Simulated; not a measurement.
# Si2Ni2, ωPBEh: a self-consistent calculation at fixed positions

Program: an electronic-structure code (development build), plane waves with its own PAW datasets. The cell is a crystal's, with a point defect. It was generated, and needn't be a real material.

## Input

Lengths are in Å, energies in eV and positions fractional. Keys for the starting density, mixing and convergence are left out.

```yaml
crystal:
  lattice:
    - [-0.028411, 4.116838, -0.042897]
    - [4.072844, -0.028411, 0.025758]
    - [1.991512, 2.095348, -4.949222]
  atoms:
    - { symbol: Si, position: [0.355422, 0.418787, 0.22441] }
    - { symbol: Si, position: [0.679819, 0.655485, 0.72456] }
    - { symbol: Ni, position: [0.234097, 0.727076, 0.516864], spin: 2.0 }
    - { symbol: Ni, position: [0.731515, 0.253234, 0.49997], spin: 2.0 }
kpoints:
  mp_grid: { grid: [5, 5, 4], shift: [0, 0, 0] }
magnetization:
  spin_polarized: true
scf:
  occupations: { method: fermi_dirac, width: 0.1327 }
hamiltonian:
  pseudopotentials: { kind: paw }
  xc: wpbeh
basis:
  ecutwfc: 420
```

## Result

- Free energy: -12948.7257 eV per cell, -3237.1814 eV per atom (its zero depends on the PAW datasets)
- Energy extrapolated to zero smearing: -12948.6814 eV per cell
- Valence electrons: 44
- k-points at the start of the run: 51
- Spin: collinear
- Total spin moment of the cell: about -0.7 μB

Electrons near each atom are the smooth valence density's integral over a sphere (radii in Å: Si 1.40, Ni 1.38). The spheres may overlap, only waves up to 11 Å⁻¹ are summed, and the values aren't ionic charges. The spin moments are the program's own, from other spheres that don't overlap.

| Atom | Electrons | Spin moment, μB |
|---|---|---|
| Si 1 | 3.11 | 0.02 |
| Si 2 | 3.53 | 0.02 |
| Ni 3 | 17.69 | -0.45 |
| Ni 4 | 17.59 | -0.55 |

Long-wave Fourier components of the smooth valence density, as its integral over the cell times exp(-iG·r), in electrons:

| h k l | d, Å | Re | Im |
|---|---|---|---|
| 0 0 1 | 4.940 | -32.1 | 1.73 |
| 1 0 1 | 3.828 | -1.11 | -0.04 |
| 0 1 0 | 3.781 | -4.86 | 0.46 |
| 1 0 0 | 3.772 | -1.90 | 0.19 |
| 0 1 1 | 3.749 | -1.34 | 0.14 |
| 1 -1 0 | 2.915 | -24.9 | -1.02 |
| 1 1 1 | 2.875 | -24.7 | -3.50 |
| 1 0 2 | 2.598 | -2.17 | 0.07 |
| 0 1 -1 | 2.576 | 4.11 | 0.07 |
| 1 0 -1 | 2.546 | -0.28 | -0.42 |
| 0 1 2 | 2.545 | 1.39 | -0.01 |
| 1 -1 1 | 2.537 | 24.9 | -0.07 |
| 1 1 2 | 2.491 | 24.7 | 1.63 |
| 1 -1 -1 | 2.485 | 24.2 | 2.43 |

This state isn't known to be the ground state.
